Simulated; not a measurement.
# S6Lu4, r2SCAN: a self-consistent calculation at fixed positions

Program: an electronic-structure code (development build), plane waves with its own PAW datasets. The cell is a slab in vacuum. It was generated, and needn't be a real material.

## Input

Lengths are in Å, energies in eV and positions fractional. Keys for the starting density, mixing and convergence are left out.

```yaml
crystal:
  lattice:
    - [7.246307, 0.0, 0.0]
    - [-0.078814, -6.608813, 0.0]
    - [0.0, 0.0, 20.95076306]
  atoms:
    - { symbol: S, position: [0.68919, 0.908683, 0.41055375] }
    - { symbol: S, position: [0.570113, 0.368875, 0.47925808] }
    - { symbol: S, position: [0.373111, 0.859785, 0.57000833] }
    - { symbol: S, position: [0.209974, 0.003471, 0.40571315] }
    - { symbol: S, position: [0.887176, 0.082714, 0.56907753] }
    - { symbol: S, position: [0.056158, 0.573824, 0.48072762] }
    - { symbol: Lu, position: [0.92812, 0.207482, 0.45131008] }
    - { symbol: Lu, position: [0.028206, 0.722286, 0.59428685] }
    - { symbol: Lu, position: [0.551775, 0.218574, 0.59231925] }
    - { symbol: Lu, position: [0.40861, 0.707626, 0.45468187] }
kpoints:
  mp_grid: { grid: [3, 3, 1], shift: [0.5, 0.5, 0.0] }
magnetization:
  spin_polarized: false
scf:
  occupations: { method: cold, width: 0.0169 }
  lower_state_search: "off"
hamiltonian:
  pseudopotentials: { kind: paw }
  xc: r2scan
efield:
  axis: 3
  dipole_correction: true
basis:
  ecutwfc: 500
```

## Result

- Free energy: -64421.4538 eV per cell, -6442.1454 eV per atom (its zero depends on the PAW datasets)
- Energy extrapolated to zero smearing: -64421.4528 eV per cell
- Valence electrons: 136
- k-points at the start of the run: 5
- Spin: not polarised

Electrons near each atom are the smooth valence density's integral over a sphere (radii in Å: S 1.32, Lu 1.40). The spheres may overlap, only waves up to 11 Å⁻¹ are summed, and the values aren't ionic charges.

| Atom | Electrons |
|---|---|
| S 1 | 5.20 |
| S 2 | 5.37 |
| S 3 | 5.35 |
| S 4 | 5.22 |
| S 5 | 5.39 |
| S 6 | 5.38 |
| Lu 7 | 22.74 |
| Lu 8 | 22.70 |
| Lu 9 | 22.71 |
| Lu 10 | 22.83 |

Long-wave Fourier components of the smooth valence density, as the integral over the cell of the density times exp(-iG·r), in electrons:

| h k l | d, Å | Re | Im |
|---|---|---|---|
| 0 0 1 | 20.951 | -121 | 9.84 |
| 0 0 2 | 10.475 | 81.3 | -12.8 |
| 1 0 0 | 7.246 | 2.00 | 0.71 |
| 0 0 3 | 6.984 | -31.5 | 5.43 |
| 1 0 1 | 6.848 | -3.83 | -0.02 |
| 1 0 -1 | 6.848 | 0.66 | -0.74 |
| 0 1 0 | 6.609 | 10.0 | 2.89 |
| 0 1 1 | 6.303 | -7.58 | -3.20 |
| 0 1 -1 | 6.303 | -7.46 | -1.29 |
| 1 0 2 | 5.959 | 4.23 | -0.83 |
| 1 0 -2 | 5.959 | -3.16 | -0.14 |
| 0 1 2 | 5.589 | 1.19 | 1.28 |
| 0 1 -2 | 5.589 | 0.92 | 0.03 |
| 0 0 4 | 5.238 | -12.8 | 11.0 |

This state isn't known to be the ground state.
